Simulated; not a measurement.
# Ce2O2Br2, PBE: a self-consistent calculation at fixed positions

Program: an electronic-structure code (development build), plane waves with its own PAW datasets. The cell is a known structure type with other elements put in, at an estimated volume. It was generated, and needn't be a real material.

## Input

Lengths are in Å, energies in eV and positions fractional. Keys for the starting density, mixing and convergence are left out.

```yaml
crystal:
  lattice:
    - [4.128405, 0.0, 0.0]
    - [0.0, 4.128405, 0.0]
    - [0.0, 0.0, 6.968353]
  atoms:
    - { symbol: Ce, position: [0.0, 0.5, 0.18] }
    - { symbol: Ce, position: [0.5, 0.0, 0.82] }
    - { symbol: O, position: [0.0, 0.0, 0.0] }
    - { symbol: O, position: [0.5, 0.5, 0.0] }
    - { symbol: Br, position: [0.0, 0.5, 0.64] }
    - { symbol: Br, position: [0.5, 0.0, 0.36] }
kpoints:
  mp_grid: { grid: [4, 4, 3], shift: [0.5, 0.5, 0.0] }
magnetization:
  spin_polarized: false
scf:
  occupations: { method: fermi_dirac }
  lower_state_search: "off"
hamiltonian:
  pseudopotentials: { kind: paw }
  xc: pbe
basis:
  ecutwfc: 420
```

## Result

- Free energy: -19863.9779 eV per cell, -3310.6630 eV per atom (its zero depends on the PAW datasets)
- Energy extrapolated to zero smearing: -19863.6903 eV per cell
- Valence electrons: 50
- k-points at the start of the run: 6
- Spin: not polarised

Electrons near each atom are the smooth valence density's integral over a sphere (radii in Å: Ce 1.40, O 0.95, Br 1.40). The spheres may overlap, only waves up to 11 Å⁻¹ are summed, and the values aren't ionic charges.

| Atom | Electrons |
|---|---|
| Ce 1 | 9.33 |
| Ce 2 | 9.33 |
| O 3 | 5.67 |
| O 4 | 5.67 |
| Br 5 | 6.17 |
| Br 6 | 6.17 |

Long-wave Fourier components of the smooth valence density, as its integral over the cell times exp(-iG·r), in electrons:

| h k l | d, Å | Re | Im |
|---|---|---|---|
| 0 0 1 | 6.968 | 12.3 | 0.00 |
| 0 1 1 | 3.552 | 0.00 | 4.87 |
| 0 1 -1 | 3.552 | 0.00 | -4.87 |
| 1 0 1 | 3.552 | 0.00 | -4.87 |
| 1 0 -1 | 3.552 | 0.00 | 4.87 |
| 0 0 2 | 3.484 | 1.22 | 0.00 |
| 1 1 0 | 2.919 | -5.34 | 0.00 |
| 1 -1 0 | 2.919 | -5.34 | 0.00 |
| 1 1 1 | 2.692 | 8.14 | 0.00 |
| 1 1 -1 | 2.692 | 8.14 | 0.00 |
| 1 -1 1 | 2.692 | 8.14 | 0.00 |
| 1 -1 -1 | 2.692 | 8.14 | 0.00 |
| 0 1 2 | 2.663 | 0.00 | 10.1 |
| 0 1 -2 | 2.663 | 0.00 | -10.1 |

This state isn't known to be the ground state.
